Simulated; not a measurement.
# Cs2SbInCl6, r2SCAN: a self-consistent calculation at fixed positions

Program: an electronic-structure code (development build), plane waves with its own PAW datasets. The cell is a known structure type with other elements put in, then strained and with its atoms displaced. It was generated, and needn't be a real material.

## Input

Lengths are in Å, energies in eV and positions fractional. Keys for the starting density, mixing and convergence are left out.

```yaml
crystal:
  lattice:
    - [-0.008367, 5.288275, 5.486971]
    - [5.459325, 0.014422, 5.464182]
    - [5.398116, 5.204277, 0.075631]
  atoms:
    - { symbol: Cs, position: [0.277341, 0.239197, 0.243423] }
    - { symbol: Cs, position: [0.750973, 0.771846, 0.740326] }
    - { symbol: Sb, position: [0.971075, 0.987363, 0.020732] }
    - { symbol: In, position: [0.51788, 0.504703, 0.481033] }
    - { symbol: Cl, position: [0.773891, 0.239327, 0.2316] }
    - { symbol: Cl, position: [0.263831, 0.7392, 0.259453] }
    - { symbol: Cl, position: [0.256862, 0.741479, 0.726011] }
    - { symbol: Cl, position: [0.774178, 0.194305, 0.752894] }
    - { symbol: Cl, position: [0.233294, 0.256776, 0.755426] }
    - { symbol: Cl, position: [0.750255, 0.767747, 0.240344] }
kpoints:
  mp_grid: { grid: [3, 3, 3], shift: [0.5, 0.0, 0.5] }
magnetization:
  spin_polarized: false
scf:
  occupations: { method: fermi_dirac }
  lower_state_search: "off"
hamiltonian:
  pseudopotentials: { kind: paw }
  xc: r2scan
basis:
  ecutwfc: 500
```

## Result

- Free energy: -29998.5061 eV per cell, -2999.8506 eV per atom (its zero depends on the PAW datasets)
- Energy extrapolated to zero smearing: -29998.5045 eV per cell
- Valence electrons: 88
- k-points at the start of the run: 14
- Spin: not polarised

Electrons near each atom are the smooth valence density's integral over a sphere (radii in Å: Cs 1.40, Sb 1.40, In 1.40, Cl 1.28). The spheres may overlap, only waves up to 11 Å⁻¹ are summed, and the values aren't ionic charges.

| Atom | Electrons |
|---|---|
| Cs 1 | 6.67 |
| Cs 2 | 6.67 |
| Sb 3 | 12.98 |
| In 4 | 11.44 |
| Cl 5 | 6.24 |
| Cl 6 | 6.27 |
| Cl 7 | 6.23 |
| Cl 8 | 6.27 |
| Cl 9 | 6.20 |
| Cl 10 | 6.31 |

Long-wave Fourier components of the smooth valence density, as its integral over the cell times exp(-iG·r), in electrons:

| h k l | d, Å | Re | Im |
|---|---|---|---|
| 1 0 0 | 6.244 | 2.09 | 3.32 |
| 1 1 1 | 6.228 | -0.45 | 1.64 |
| 0 1 0 | 6.206 | 5.12 | 1.58 |
| 0 0 1 | 6.112 | 1.58 | -2.80 |
| 1 1 0 | 5.437 | 21.6 | 4.01 |
| 0 1 1 | 5.432 | 21.9 | -0.85 |
| 1 0 1 | 5.238 | 22.1 | 4.03 |
| 1 2 1 | 3.862 | 18.2 | 2.45 |
| 1 0 -1 | 3.824 | 18.2 | 0.80 |
| 2 1 1 | 3.808 | 18.1 | 0.74 |
| 1 -1 0 | 3.796 | 19.2 | 5.29 |
| 1 1 2 | 3.746 | 18.9 | -1.50 |
| 0 1 -1 | 3.738 | 18.5 | -1.95 |
| 2 2 1 | 3.289 | -2.87 | 4.68 |

This state isn't known to be the ground state.
